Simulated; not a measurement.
# Mg2Sb2Sr, PBEsol: a self-consistent calculation at fixed positions

Program: an electronic-structure code (development build), plane waves with its own PAW datasets. The cell is a crystal's, with a point defect. It was generated, and needn't be a real material.

## Input

Lengths are in Å, energies in eV and positions fractional. Keys for the starting density, mixing and convergence are left out.

```yaml
crystal:
  lattice:
    - [4.637191, 0.029952, 0.010293]
    - [-2.292656, 4.030216, -0.003728]
    - [0.017148, 0.00273, 7.75674]
  atoms:
    - { symbol: Mg, position: [0.357067, 0.689692, 0.632118] }
    - { symbol: Sb, position: [0.669543, 0.325576, 0.376186] }
    - { symbol: Mg, position: [0.32217, 0.676463, 0.254468] }
    - { symbol: Sb, position: [0.692585, 0.361404, 0.740913] }
    - { symbol: Sr, position: [0.978612, 0.999212, 0.010732] }
kpoints:
  mp_grid: { grid: [5, 5, 3], shift: [0.0, 0.5, 0.5] }
magnetization:
  spin_polarized: false
scf:
  occupations: { method: fermi_dirac, width: 0.0151 }
  lower_state_search: "off"
hamiltonian:
  pseudopotentials: { kind: paw }
  xc: pbesol
basis:
  ecutwfc: 420
```

## Result

- Free energy: -20133.8404 eV per cell, -4026.7681 eV per atom (its zero depends on the PAW datasets)
- Energy extrapolated to zero smearing: -20133.8403 eV per cell
- Valence electrons: 60
- k-points at the start of the run: 38
- Spin: not polarised

Electrons near each atom are the smooth valence density's integral over a sphere (radii in Å: Mg 1.40, Sb 1.40, Sr 1.40). The spheres may overlap, only waves up to 11 Å⁻¹ are summed, and the values aren't ionic charges.

| Atom | Electrons |
|---|---|
| Mg 1 | 8.90 |
| Sb 2 | 13.18 |
| Mg 3 | 9.05 |
| Sb 4 | 13.28 |
| Sr 5 | 8.02 |

Long-wave Fourier components of the smooth valence density, as its integral over the cell times exp(-iG·r), in electrons:

| h k l | d, Å | Re | Im |
|---|---|---|---|
| 0 0 1 | 7.757 | -8.39 | 1.05 |
| 1 0 0 | 4.045 | -11.6 | 7.28 |
| 0 1 0 | 4.045 | -12.5 | -3.57 |
| 1 -1 0 | 4.001 | -14.2 | -4.58 |
| 0 0 2 | 3.878 | -13.2 | 1.37 |
| 1 0 1 | 3.593 | 6.70 | -2.60 |
| 0 1 1 | 3.587 | 14.2 | -0.32 |
| 0 1 -1 | 3.586 | 8.07 | 4.33 |
| 1 0 -1 | 3.581 | 18.1 | -1.35 |
| 1 -1 1 | 3.561 | 16.5 | 3.16 |
| 1 -1 -1 | 3.551 | 8.12 | 2.08 |
| 1 0 2 | 2.805 | -0.91 | -0.70 |
| 0 1 2 | 2.800 | 25.5 | -1.82 |
| 0 1 -2 | 2.799 | 0.10 | 0.99 |

This state isn't known to be the ground state.
